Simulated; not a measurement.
# Rh3Pa, PBEsol +U: a self-consistent calculation at fixed positions

Program: an electronic-structure code (development build), plane waves with its own PAW datasets. The cell is strained, with displaced atoms. It was generated, and needn't be a real material.

## Input

Lengths are in Å, energies in eV and positions fractional. Keys for the starting density, mixing and convergence are left out.

```yaml
crystal:
  lattice:
    - [4.155081, -0.097935, 0.035899]
    - [-0.097935, 3.973817, -0.078194]
    - [0.035899, -0.078194, 4.01596]
  atoms:
    - { symbol: Rh, position: [0.016095, 0.504644, 0.524639] }
    - { symbol: Rh, position: [0.471933, 0.021913, 0.511109] }
    - { symbol: Rh, position: [0.490364, 0.476398, 0.993625] }
    - { symbol: Pa, position: [0.022159, 0.977652, 0.988308] }
kpoints:
  mp_grid: { grid: [4, 5, 5], shift: [0.0, 0.0, 0.0] }
magnetization:
  spin_polarized: false
scf:
  occupations: { method: tetrahedron }
  lower_state_search: "off"
hamiltonian:
  pseudopotentials: { kind: paw }
  xc: pbesol
  hubbard:
    projectors: all-electron-ortho-atomic
    sites: [{ species: Pa, l: f, u_eff: 5.63 }]
basis:
  ecutwfc: 420
```

## Result

- Free energy: -32482.5442 eV per cell, -8120.6361 eV per atom (its zero depends on the PAW datasets)
- Valence electrons: 64
- k-points at the start of the run: 51
- Spin: not polarised

Electrons near each atom are the smooth valence density's integral over a sphere (radii in Å: Rh 1.40, Pa 1.40). The spheres may overlap, only waves up to 11 Å⁻¹ are summed, and the values aren't ionic charges.

| Atom | Electrons |
|---|---|
| Rh 1 | 16.52 |
| Rh 2 | 16.48 |
| Rh 3 | 16.47 |
| Pa 4 | 9.87 |

Eigenvalues of the Hubbard occupation matrices (for one spin):

- Pa 4 5f: 0.05 0.06 0.06 0.08 0.09 0.10 0.12

Long-wave Fourier components of the smooth valence density, as its integral over the cell times exp(-iG·r), in electrons:

| h k l | d, Å | Re | Im |
|---|---|---|---|
| 1 0 0 | 4.151 | -5.85 | -5.51 |
| 0 0 1 | 4.013 | -5.83 | 3.98 |
| 0 1 0 | 3.968 | -6.05 | -2.32 |
| 1 -1 0 | 2.939 | -5.83 | -4.69 |
| 1 0 1 | 2.909 | -5.82 | 2.43 |
| 0 1 -1 | 2.878 | -6.15 | 1.12 |
| 1 0 -1 | 2.862 | -6.54 | 0.81 |
| 1 1 0 | 2.802 | -6.26 | 2.99 |
| 0 1 1 | 2.769 | -5.99 | -0.83 |
| 1 -1 1 | 2.418 | 28.0 | -0.83 |
| 1 -1 -1 | 2.327 | 26.2 | 1.88 |
| 1 1 -1 | 2.316 | 26.7 | 2.30 |
| 1 1 1 | 2.280 | 25.7 | -0.35 |
| 2 0 0 | 2.075 | 22.1 | 1.41 |

This state isn't known to be the ground state.
